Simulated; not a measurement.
# Ga8P7C, PBEsol: a self-consistent calculation at fixed positions

Program: an electronic-structure code (development build), plane waves with its own PAW datasets. The cell is a crystal's, with a point defect. It was generated, and needn't be a real material.

## Input

Lengths are in Å, energies in eV and positions fractional. Keys for the starting density, mixing and convergence are left out.

```yaml
crystal:
  lattice:
    - [0.0, 5.52486915, 5.52486915]
    - [5.52486915, 0.0, 5.52486915]
    - [5.52486915, 5.52486915, 0.0]
  atoms:
    - { symbol: Ga, position: [0.0, 0.0, 0.0] }
    - { symbol: Ga, position: [0.0, 0.0, 0.5] }
    - { symbol: Ga, position: [0.0, 0.5, 0.0] }
    - { symbol: Ga, position: [0.0, 0.5, 0.5] }
    - { symbol: Ga, position: [0.5, 0.0, 0.0] }
    - { symbol: Ga, position: [0.5, 0.0, 0.5] }
    - { symbol: Ga, position: [0.5, 0.5, 0.0] }
    - { symbol: Ga, position: [0.5, 0.5, 0.5] }
    - { symbol: P, position: [0.125, 0.125, 0.125] }
    - { symbol: P, position: [0.125, 0.125, 0.625] }
    - { symbol: P, position: [0.125, 0.625, 0.125] }
    - { symbol: P, position: [0.125, 0.625, 0.625] }
    - { symbol: P, position: [0.625, 0.125, 0.125] }
    - { symbol: P, position: [0.625, 0.125, 0.625] }
    - { symbol: P, position: [0.625, 0.625, 0.125] }
    - { symbol: C, position: [0.625, 0.625, 0.625], spin: 1.0 }
kpoints:
  mp_grid: { grid: [3, 3, 3], shift: [0.0, 0.0, 0.0] }
magnetization:
  spin_polarized: true
scf:
  occupations: { method: fermi_dirac, width: 0.0908 }
hamiltonian:
  pseudopotentials: { kind: paw }
  xc: pbesol
basis:
  ecutwfc: 420
```

## Result

- Free energy: -35374.0394 eV per cell, -2210.8775 eV per atom (its zero depends on the PAW datasets)
- Energy extrapolated to zero smearing: -35373.9770 eV per cell
- Valence electrons: 143
- k-points at the start of the run: 4
- Spin: collinear, with every site's spin moment under 0.01 μB

Electrons near each atom are the smooth valence density's integral over a sphere (radii in Å: Ga 1.40, P 1.39, C 1.06). The spheres may overlap, only waves up to 11 Å⁻¹ are summed, and the values aren't ionic charges.

| Atom | Electrons |
|---|---|
| Ga 1 | 12.20 |
| Ga 2 | 12.20 |
| Ga 3 | 12.20 |
| Ga 4 | 12.08 |
| Ga 5 | 12.20 |
| Ga 6 | 12.08 |
| Ga 7 | 12.08 |
| Ga 8 | 12.08 |
| P 9 | 4.58 |
| P 10 | 4.57 |
| P 11 | 4.57 |
| P 12 | 4.57 |
| P 13 | 4.57 |
| P 14 | 4.57 |
| P 15 | 4.57 |
| C 16 | 3.25 |

Long-wave Fourier components of the smooth valence density, as its integral over the cell times exp(-iG·r), in electrons:

| h k l | d, Å | Re | Im |
|---|---|---|---|
| 0 0 1 | 6.380 | 0.26 | -0.25 |
| 0 1 0 | 6.380 | 0.26 | -0.25 |
| 1 0 0 | 6.380 | 0.26 | -0.25 |
| 1 1 1 | 6.380 | -0.26 | -0.25 |
| 0 1 1 | 5.525 | 0.00 | 0.21 |
| 1 0 1 | 5.525 | 0.00 | 0.21 |
| 1 1 0 | 5.525 | 0.00 | 0.21 |
| 0 1 -1 | 3.907 | 0.19 | 0.00 |
| 1 0 -1 | 3.907 | 0.19 | 0.00 |
| 1 1 2 | 3.907 | -0.19 | 0.00 |
| 1 2 1 | 3.907 | -0.19 | 0.00 |
| 1 -1 0 | 3.907 | 0.19 | 0.00 |
| 2 1 1 | 3.907 | -0.19 | 0.00 |
| 0 1 2 | 3.332 | 0.29 | 0.24 |

This state isn't known to be the ground state.
